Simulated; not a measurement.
# Na8Al8Si8, PBEsol: a self-consistent calculation at fixed positions

Program: an electronic-structure code (development build), plane waves with its own PAW datasets. The cell is a crystal's, with a point defect. It was generated, and needn't be a real material.

## Input

Lengths are in Å, energies in eV and positions fractional. Keys for the starting density, mixing and convergence are left out.

```yaml
crystal:
  lattice:
    - [8.165272, 3.964479, 0.164786]
    - [-0.227357, 8.383672, 0.240277]
    - [0.039837, 0.21439, 7.539389]
  atoms:
    - { symbol: Na, position: [0.365841, 0.431805, 0.973286] }
    - { symbol: Al, position: [0.385799, 0.958639, 0.996997] }
    - { symbol: Al, position: [0.849964, 0.171634, 0.00565] }
    - { symbol: Al, position: [0.853237, 0.677522, 0.988896] }
    - { symbol: Al, position: [0.138511, 0.306188, 0.007683] }
    - { symbol: Al, position: [0.118617, 0.816995, 0.992581] }
    - { symbol: Al, position: [0.619019, 0.07581, 0.978858] }
    - { symbol: Al, position: [0.613788, 0.555839, 0.004204] }
    - { symbol: Si, position: [0.106591, 0.072904, 0.203279] }
    - { symbol: Si, position: [0.129842, 0.556067, 0.252866] }
    - { symbol: Si, position: [0.611328, 0.325055, 0.247549] }
    - { symbol: Si, position: [0.642837, 0.819263, 0.210331] }
    - { symbol: Si, position: [0.372941, 0.191071, 0.757588] }
    - { symbol: Si, position: [0.370703, 0.684831, 0.779908] }
    - { symbol: Si, position: [0.858473, 0.44997, 0.775995] }
    - { symbol: Si, position: [0.854301, 0.938766, 0.788565] }
    - { symbol: Na, position: [0.144402, 0.045175, 0.618926] }
    - { symbol: Na, position: [0.121029, 0.552498, 0.624228] }
    - { symbol: Al, position: [0.609287, 0.312931, 0.627584] }
    - { symbol: Na, position: [0.632863, 0.814441, 0.616853] }
    - { symbol: Na, position: [0.379379, 0.19655, 0.36855] }
    - { symbol: Na, position: [0.358155, 0.689675, 0.382079] }
    - { symbol: Na, position: [0.889303, 0.436702, 0.381175] }
    - { symbol: Na, position: [0.88068, 0.930232, 0.377649] }
kpoints:
  mp_grid: { grid: [2, 3, 3], shift: [0.0, 0.0, 0.0] }
magnetization:
  spin_polarized: false
scf:
  occupations: { method: fermi_dirac }
  lower_state_search: "off"
hamiltonian:
  pseudopotentials: { kind: paw }
  xc: pbesol
basis:
  ecutwfc: 420
```

## Result

- Free energy: -20972.1286 eV per cell, -873.8387 eV per atom (its zero depends on the PAW datasets)
- Energy extrapolated to zero smearing: -20971.9832 eV per cell
- Valence electrons: 128
- k-points at the start of the run: 10
- Spin: not polarised

Electrons near each atom are the smooth valence density's integral over a sphere (radii in Å: Na 1.40, Al 1.40, Si 1.40). The spheres may overlap, only waves up to 11 Å⁻¹ are summed, and the values aren't ionic charges.

| Atom | Electrons |
|---|---|
| Na 1 | 8.67 |
| Al 2 | 2.00 |
| Al 3 | 2.03 |
| Al 4 | 2.09 |
| Al 5 | 1.98 |
| Al 6 | 1.94 |
| Al 7 | 2.20 |
| Al 8 | 2.01 |
| Si 9 | 3.21 |
| Si 10 | 3.04 |
| Si 11 | 3.08 |
| Si 12 | 3.20 |
| Si 13 | 3.22 |
| Si 14 | 3.13 |
| Si 15 | 3.12 |
| Si 16 | 3.28 |
| Na 17 | 8.25 |
| Na 18 | 8.32 |
| Al 19 | 1.69 |
| Na 20 | 8.28 |
| Na 21 | 8.32 |
| Na 22 | 8.27 |
| Na 23 | 8.29 |
| Na 24 | 8.28 |

Long-wave Fourier components of the smooth valence density, as the integral over the cell of the density times exp(-iG·r), in electrons:

| h k l | d, Å | Re | Im |
|---|---|---|---|
| 1 0 0 | 8.269 | -0.07 | -9.56 |
| 0 1 0 | 7.635 | -3.76 | 2.88 |
| 0 0 1 | 7.530 | -15.5 | -2.68 |
| 1 1 0 | 7.304 | -5.62 | 7.06 |
| 1 0 1 | 5.604 | -4.97 | 0.62 |
| 1 0 -1 | 5.532 | -11.2 | -0.40 |
| 0 1 1 | 5.490 | -10.0 | -6.58 |
| 1 1 1 | 5.396 | 7.81 | 2.43 |
| 0 1 -1 | 5.241 | -1.51 | -8.13 |
| 1 1 -1 | 5.102 | 4.88 | 10.4 |
| 1 -1 0 | 4.724 | 8.18 | 6.67 |
| 2 1 0 | 4.491 | 6.87 | -11.0 |
| 1 2 0 | 4.182 | 2.73 | 0.26 |
| 2 0 0 | 4.135 | -3.42 | 12.4 |

This state isn't known to be the ground state.
